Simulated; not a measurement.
# Cu3SbSe4F6CaPb, r2SCAN: a self-consistent calculation at fixed positions

Program: an electronic-structure code (development build), plane waves with its own PAW datasets. The cell is a stack of two films. It was generated, and needn't be a real material.

## Input

Lengths are in Å, energies in eV and positions fractional. Keys for the starting density, mixing and convergence are left out.

```yaml
crystal:
  lattice:
    - [5.798685, -0.002079, -0.036762]
    - [-2.897291, -5.825973, 0.050051]
    - [-0.068231, -0.059564, 10.767619]
  atoms:
    - { symbol: Cu, position: [0.891873, 0.466613, 0.079688] }
    - { symbol: Sb, position: [0.490309, 0.671438, 0.338694] }
    - { symbol: Se, position: [0.81122, 0.787076, 0.141596] }
    - { symbol: Se, position: [0.477193, 0.156401, 0.029122] }
    - { symbol: Se, position: [0.396496, 0.992458, 0.401173] }
    - { symbol: Se, position: [0.08006, 0.351503, 0.272118] }
    - { symbol: Cu, position: [0.196275, 0.058818, 0.22356] }
    - { symbol: Cu, position: [0.747053, 0.247812, 0.451254] }
    - { symbol: F, position: [0.525501, 0.701909, 0.57691] }
    - { symbol: F, position: [0.683731, 0.517733, 0.787315] }
    - { symbol: F, position: [0.191269, 0.027173, 0.774794] }
    - { symbol: F, position: [0.013207, 0.180242, 0.574834] }
    - { symbol: F, position: [0.198265, 0.523415, 0.790714] }
    - { symbol: F, position: [0.545422, 0.202186, 0.575205] }
    - { symbol: Ca, position: [0.055995, 0.6859, 0.900488] }
    - { symbol: Pb, position: [0.363965, 0.337968, 0.68448] }
kpoints:
  mp_grid: { grid: [4, 3, 2], shift: [0.5, 0.5, 0.0] }
magnetization:
  spin_polarized: false
scf:
  occupations: { method: cold, width: 0.0251 }
  lower_state_search: "off"
hamiltonian:
  pseudopotentials: { kind: paw }
  xc: r2scan
basis:
  ecutwfc: 500
```

## Result

- Free energy: -66905.8062 eV per cell, -4181.6129 eV per atom (its zero depends on the PAW datasets)
- Energy extrapolated to zero smearing: -66905.8056 eV per cell
- Valence electrons: 202
- k-points at the start of the run: 12
- Spin: not polarised

Electrons near each atom are the smooth valence density's integral over a sphere (radii in Å: Cu 1.40, Sb 1.40, Se 1.40, F 0.96, Ca 1.40, Pb 1.40). The spheres may overlap, only waves up to 11 Å⁻¹ are summed, and the values aren't ionic charges.

| Atom | Electrons |
|---|---|
| Cu 1 | 18.50 |
| Sb 2 | 13.05 |
| Se 3 | 15.05 |
| Se 4 | 14.90 |
| Se 5 | 15.42 |
| Se 6 | 15.14 |
| Cu 7 | 18.65 |
| Cu 8 | 19.34 |
| F 9 | 6.62 |
| F 10 | 6.75 |
| F 11 | 6.74 |
| F 12 | 6.68 |
| F 13 | 6.76 |
| F 14 | 6.85 |
| Ca 15 | 8.63 |
| Pb 16 | 12.10 |

Long-wave Fourier components of the smooth valence density, as its integral over the cell times exp(-iG·r), in electrons:

| h k l | d, Å | Re | Im |
|---|---|---|---|
| 0 0 1 | 10.767 | -7.23 | -36.7 |
| 0 1 0 | 5.827 | -2.28 | -32.5 |
| 0 0 2 | 5.383 | -8.53 | -9.49 |
| 1 0 0 | 5.193 | -4.97 | -7.87 |
| 1 -1 0 | 5.190 | -10.1 | -25.4 |
| 0 1 1 | 5.148 | -14.7 | 0.77 |
| 0 1 -1 | 5.101 | -14.5 | 37.8 |
| 1 -1 -1 | 4.705 | -0.62 | -40.4 |
| 1 0 -1 | 4.689 | 24.1 | 14.4 |
| 1 0 1 | 4.665 | 35.3 | -9.45 |
| 1 -1 1 | 4.645 | 8.58 | -25.5 |
| 0 1 2 | 3.976 | -3.76 | -8.88 |
| 0 1 -2 | 3.933 | 15.6 | -15.9 |
| 1 -1 -2 | 3.767 | -39.1 | 15.5 |

This state isn't known to be the ground state.
